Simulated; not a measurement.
# Er2Ge2Cr2, PBE +U: a self-consistent calculation at fixed positions

Program: an electronic-structure code (development build), plane waves with its own PAW datasets. The cell is a known structure type with other elements put in, at an estimated volume. It was generated, and needn't be a real material.

## Input

Lengths are in Å, energies in eV and positions fractional. Keys for the starting density, mixing and convergence are left out.

```yaml
crystal:
  lattice:
    - [3.97511028, 0.0, 0.0]
    - [0.0, 3.97511028, 0.0]
    - [0.0, 0.0, 7.47332753]
  atoms:
    - { symbol: Er, position: [0.25, 0.25, 0.657], spin: 3.0 }
    - { symbol: Er, position: [0.75, 0.75, 0.343], spin: 3.0 }
    - { symbol: Ge, position: [0.25, 0.25, 0.254] }
    - { symbol: Ge, position: [0.75, 0.75, 0.746] }
    - { symbol: Cr, position: [0.75, 0.25, 0.0], spin: 3.0 }
    - { symbol: Cr, position: [0.25, 0.75, 0.0], spin: 3.0 }
kpoints:
  mp_grid: { grid: [5, 5, 3], shift: [0.0, 0.0, 0.0] }
magnetization:
  spin_polarized: true
scf:
  occupations: { method: fermi_dirac, width: 0.1032 }
hamiltonian:
  pseudopotentials: { kind: paw }
  xc: pbe
  hubbard:
    projectors: atomic
    sites:
      - { species: Cr, l: d, u_eff: 5.37 }
      - { species: Er, l: f, u_eff: 2.44 }
basis:
  ecutwfc: 420
```

## Result

- Free energy: -39516.2931 eV per cell, -6586.0488 eV per atom (its zero depends on the PAW datasets)
- Energy extrapolated to zero smearing: -39516.2108 eV per cell
- Valence electrons: 100
- k-points at the start of the run: 38 (the crystal's symmetry wasn't imposed)
- Spin: collinear
- Total spin moment of the cell: about 5.7 μB

Electrons near each atom are the smooth valence density's integral over a sphere (radii in Å: Er 1.40, Ge 1.40, Cr 1.40). The spheres may overlap, only waves up to 11 Å⁻¹ are summed, and the values aren't ionic charges. The spin moments are the program's own, from other spheres that don't overlap.

| Atom | Electrons | Spin moment, μB |
|---|---|---|
| Er 1 | 19.93 | 2.77 |
| Er 2 | 19.93 | 2.78 |
| Ge 3 | 13.19 | -0.01 |
| Ge 4 | 13.19 | -0.01 |
| Cr 5 | 13.18 | 3.97 |
| Cr 6 | 13.18 | -3.98 |

Long-wave Fourier components of the smooth valence density, as its integral over the cell times exp(-iG·r), in electrons:

| h k l | d, Å | Re | Im |
|---|---|---|---|
| 0 0 1 | 7.473 | 2.99 | 0.00 |
| 0 0 2 | 3.737 | -13.4 | 0.00 |
| 0 1 1 | 3.510 | 5.23 | 0.01 |
| 0 1 -1 | 3.510 | -5.24 | 0.02 |
| 1 0 1 | 3.510 | 5.23 | -0.01 |
| 1 0 -1 | 3.510 | -5.24 | -0.02 |
| 1 1 0 | 2.811 | -28.1 | 0.00 |
| 1 -1 0 | 2.811 | 28.1 | 0.00 |
| 0 1 2 | 2.723 | -23.8 | 0.00 |
| 0 1 -2 | 2.723 | 23.8 | 0.00 |
| 1 0 2 | 2.723 | -23.8 | 0.00 |
| 1 0 -2 | 2.723 | 23.8 | 0.00 |
| 1 1 1 | 2.631 | 32.2 | 0.00 |
| 1 1 -1 | 2.631 | 32.2 | 0.00 |

This state isn't known to be the ground state. An open f shell has many self-consistent states, and a run often ends in a higher one.
